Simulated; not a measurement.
# Yb4In2Ge4, a composed functional: a self-consistent calculation at fixed positions

Program: an electronic-structure code (development build), plane waves with its own PAW datasets. The cell is strained, with displaced atoms. It was generated, and needn't be a real material.

## Input

Lengths are in Å, energies in eV and positions fractional. Keys for the starting density, mixing and convergence are left out.

```yaml
crystal:
  lattice:
    - [7.191013, 0.217159, -0.071077]
    - [0.217159, 7.249835, -0.053374]
    - [-0.042483, -0.031902, 4.219833]
  atoms:
    - { symbol: Yb, position: [0.176291, 0.671118, 0.494178] }
    - { symbol: Yb, position: [0.322072, 0.175479, 0.491484] }
    - { symbol: Yb, position: [0.824922, 0.334631, 0.487361] }
    - { symbol: Yb, position: [0.682925, 0.834128, 0.511875] }
    - { symbol: In, position: [0.991327, 0.002528, 0.002464] }
    - { symbol: In, position: [0.505447, 0.497463, 0.004475] }
    - { symbol: Ge, position: [0.373547, 0.891236, 0.993884] }
    - { symbol: Ge, position: [0.128238, 0.375919, 0.009848] }
    - { symbol: Ge, position: [0.632557, 0.131169, 0.993862] }
    - { symbol: Ge, position: [0.87031, 0.623084, 0.00427] }
kpoints:
  mp_grid: { grid: [3, 3, 4], shift: [0.5, 0.5, 0.5] }
magnetization:
  spin_polarized: false
scf:
  occupations: { method: fermi_dirac, width: 0.0127 }
  lower_state_search: "off"
hamiltonian:
  pseudopotentials: { kind: paw }
  xc:
    exchange: { pbe: { weight: 1.0, kappa: 1.209, mu: 0.1564 } }
    correlation: lda
basis:
  ecutwfc: 420
```

## Result

- Free energy: -83600.2454 eV per cell, -8360.0245 eV per atom (its zero depends on the PAW datasets)
- Energy extrapolated to zero smearing: -83600.2428 eV per cell
- Valence electrons: 178
- k-points at the start of the run: 18
- Spin: not polarised

Electrons near each atom are the smooth valence density's integral over a sphere (radii in Å: Yb 1.40, In 1.40, Ge 1.40). The spheres may overlap, only waves up to 11 Å⁻¹ are summed, and the values aren't ionic charges.

| Atom | Electrons |
|---|---|
| Yb 1 | 22.10 |
| Yb 2 | 22.14 |
| Yb 3 | 22.11 |
| Yb 4 | 22.13 |
| In 5 | 11.53 |
| In 6 | 11.50 |
| Ge 7 | 13.10 |
| Ge 8 | 13.18 |
| Ge 9 | 13.16 |
| Ge 10 | 13.18 |

Long-wave Fourier components of the smooth valence density, as its integral over the cell times exp(-iG·r), in electrons:

| h k l | d, Å | Re | Im |
|---|---|---|---|
| 0 1 0 | 7.239 | -0.24 | -2.02 |
| 1 0 0 | 7.180 | 1.25 | 1.68 |
| 1 1 0 | 5.258 | -21.6 | 1.41 |
| 1 -1 0 | 4.952 | -19.4 | -1.25 |
| 0 0 1 | 4.219 | -12.6 | -2.40 |
| 1 0 -1 | 3.668 | 0.78 | 3.24 |
| 0 1 -1 | 3.667 | 3.76 | -3.94 |
| 0 1 1 | 3.623 | -2.16 | 1.47 |
| 0 2 0 | 3.620 | -19.1 | 1.69 |
| 1 0 1 | 3.607 | -2.61 | -1.19 |
| 2 0 0 | 3.590 | -29.6 | 1.30 |
| 1 1 -1 | 3.330 | 12.0 | -0.26 |
| 1 2 0 | 3.313 | -23.9 | 0.91 |
| 2 1 0 | 3.296 | 18.5 | 1.00 |

This state isn't known to be the ground state.
